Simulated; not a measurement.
# AlAsI4, a composed functional: a self-consistent calculation at fixed positions

Program: an electronic-structure code (development build), plane waves with its own PAW datasets. The cell is a known structure type with other elements put in, then strained and with its atoms displaced. It was generated, and needn't be a real material.

## Input

Lengths are in Å, energies in eV and positions fractional. Keys for the starting density, mixing and convergence are left out.

```yaml
crystal:
  lattice:
    - [-3.614386, 3.641035, 4.945248]
    - [3.566304, -3.603104, 4.881775]
    - [3.639191, 3.627909, -4.917257]
  atoms:
    - { symbol: Al, position: [0.999583, 0.010024, 0.997358] }
    - { symbol: As, position: [0.239574, 0.760013, 0.513394] }
    - { symbol: I, position: [0.376692, 0.359625, 0.489708] }
    - { symbol: I, position: [0.672042, 0.173812, 0.044593] }
    - { symbol: I, position: [0.857931, 0.888767, 0.505036] }
    - { symbol: I, position: [0.107566, 0.597826, 0.948065] }
kpoints:
  mp_grid: { grid: [3, 3, 4], shift: [0.0, 0.5, 0.5] }
magnetization:
  spin_polarized: false
scf:
  occupations: { method: cold, width: 0.1257 }
  lower_state_search: "off"
hamiltonian:
  pseudopotentials: { kind: paw }
  xc: { exchange: { pbe: 0.6, rpbe: 0.4 }, correlation: lyp }
basis:
  ecutwfc: 420
```

## Result

- Free energy: -35447.8843 eV per cell, -5907.9807 eV per atom (its zero depends on the PAW datasets)
- Energy extrapolated to zero smearing: -35447.8843 eV per cell
- Valence electrons: 86
- k-points at the start of the run: 18
- Spin: not polarised

Electrons near each atom are the smooth valence density's integral over a sphere (radii in Å: Al 1.40, As 1.40, I 1.40). The spheres may overlap, only waves up to 11 Å⁻¹ are summed, and the values aren't ionic charges.

| Atom | Electrons |
|---|---|
| Al 1 | 1.74 |
| As 2 | 13.56 |
| I 3 | 15.04 |
| I 4 | 15.05 |
| I 5 | 15.04 |
| I 6 | 15.02 |

Long-wave Fourier components of the smooth valence density, as its integral over the cell times exp(-iG·r), in electrons:

| h k l | d, Å | Re | Im |
|---|---|---|---|
| 1 0 0 | 5.865 | 5.89 | -8.26 |
| 1 0 -1 | 5.838 | -0.23 | 9.01 |
| 0 1 -1 | 5.822 | 2.60 | -11.1 |
| 0 1 0 | 5.783 | -0.78 | 6.60 |
| 0 0 1 | 5.135 | -12.4 | 1.25 |
| 1 -1 0 | 5.099 | -11.6 | 0.34 |
| 1 1 -1 | 4.913 | -4.97 | -1.85 |
| 1 -1 1 | 3.634 | -33.8 | -0.77 |
| 1 -1 -1 | 3.603 | -33.1 | 2.89 |
| 2 0 -1 | 3.560 | 8.59 | -42.7 |
| 1 1 -2 | 3.553 | 15.8 | 46.9 |
| 1 1 0 | 3.547 | 13.9 | 43.4 |
| 0 2 -1 | 3.516 | 7.96 | -45.4 |
| 1 0 1 | 3.091 | 8.28 | 16.8 |

This state isn't known to be the ground state.
